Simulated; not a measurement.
# Yb2In6, a composed functional: a self-consistent calculation at fixed positions

Program: an electronic-structure code (development build), plane waves with its own PAW datasets. The cell is a crystal's, with a point defect. It was generated, and needn't be a real material.

## Input

Lengths are in Å, energies in eV and positions fractional. Keys for the starting density, mixing and convergence are left out.

```yaml
crystal:
  lattice:
    - [9.120958, 0.01014, 0.010119]
    - [0.00507, 4.585317, -0.001599]
    - [0.00506, -0.001599, 4.676661]
  atoms:
    - { symbol: Yb, position: [0.004132, 0.960499, 0.013009] }
    - { symbol: In, position: [0.50139, 0.989318, 0.04768] }
    - { symbol: Yb, position: [0.999685, 0.533351, 0.473055] }
    - { symbol: In, position: [0.449895, 0.489125, 0.498444] }
    - { symbol: In, position: [0.203388, 0.989164, 0.455776] }
    - { symbol: In, position: [0.768929, 0.053947, 0.5819] }
    - { symbol: In, position: [0.199629, 0.519459, 0.093535] }
    - { symbol: In, position: [0.744119, 0.48327, 0.997019] }
kpoints:
  mp_grid: { grid: [2, 4, 4], shift: [0.0, 0.0, 0.0] }
magnetization:
  spin_polarized: false
scf:
  occupations: { method: fermi_dirac }
  lower_state_search: "off"
hamiltonian:
  pseudopotentials: { kind: paw }
  xc:
    exchange: { pbe: { weight: 1.0, kappa: 1.006, mu: 0.1628 } }
    correlation: lda
basis:
  ecutwfc: 420
```

## Result

- Free energy: -61250.1459 eV per cell, -7656.2682 eV per atom (its zero depends on the PAW datasets)
- Energy extrapolated to zero smearing: -61250.0437 eV per cell
- Valence electrons: 126
- k-points at the start of the run: 20
- Spin: not polarised

Electrons near each atom are the smooth valence density's integral over a sphere (radii in Å: Yb 1.40, In 1.40). The spheres may overlap, only waves up to 11 Å⁻¹ are summed, and the values aren't ionic charges.

| Atom | Electrons |
|---|---|
| Yb 1 | 22.35 |
| In 2 | 11.43 |
| Yb 3 | 22.39 |
| In 4 | 11.44 |
| In 5 | 11.74 |
| In 6 | 11.56 |
| In 7 | 11.81 |
| In 8 | 11.53 |

Long-wave Fourier components of the smooth valence density, as the integral over the cell of the density times exp(-iG·r), in electrons:

| h k l | d, Å | Re | Im |
|---|---|---|---|
| 1 0 0 | 9.121 | 30.2 | -3.18 |
| 0 0 1 | 4.677 | -0.24 | -11.4 |
| 0 1 0 | 4.585 | -0.64 | 6.61 |
| 2 0 0 | 4.561 | 21.8 | -5.17 |
| 1 0 1 | 4.165 | -13.8 | 1.20 |
| 1 0 -1 | 4.158 | 11.1 | 8.85 |
| 1 1 0 | 4.100 | 6.32 | 10.7 |
| 1 -1 0 | 4.093 | -5.17 | -7.11 |
| 0 1 -1 | 3.275 | 16.7 | -1.52 |
| 0 1 1 | 3.273 | 23.0 | 8.66 |
| 2 0 1 | 3.269 | -3.82 | -13.2 |
| 2 0 -1 | 3.261 | 6.19 | -2.46 |
| 2 1 0 | 3.237 | 3.76 | 6.99 |
| 2 -1 0 | 3.230 | -0.34 | -13.2 |

This state isn't known to be the ground state.
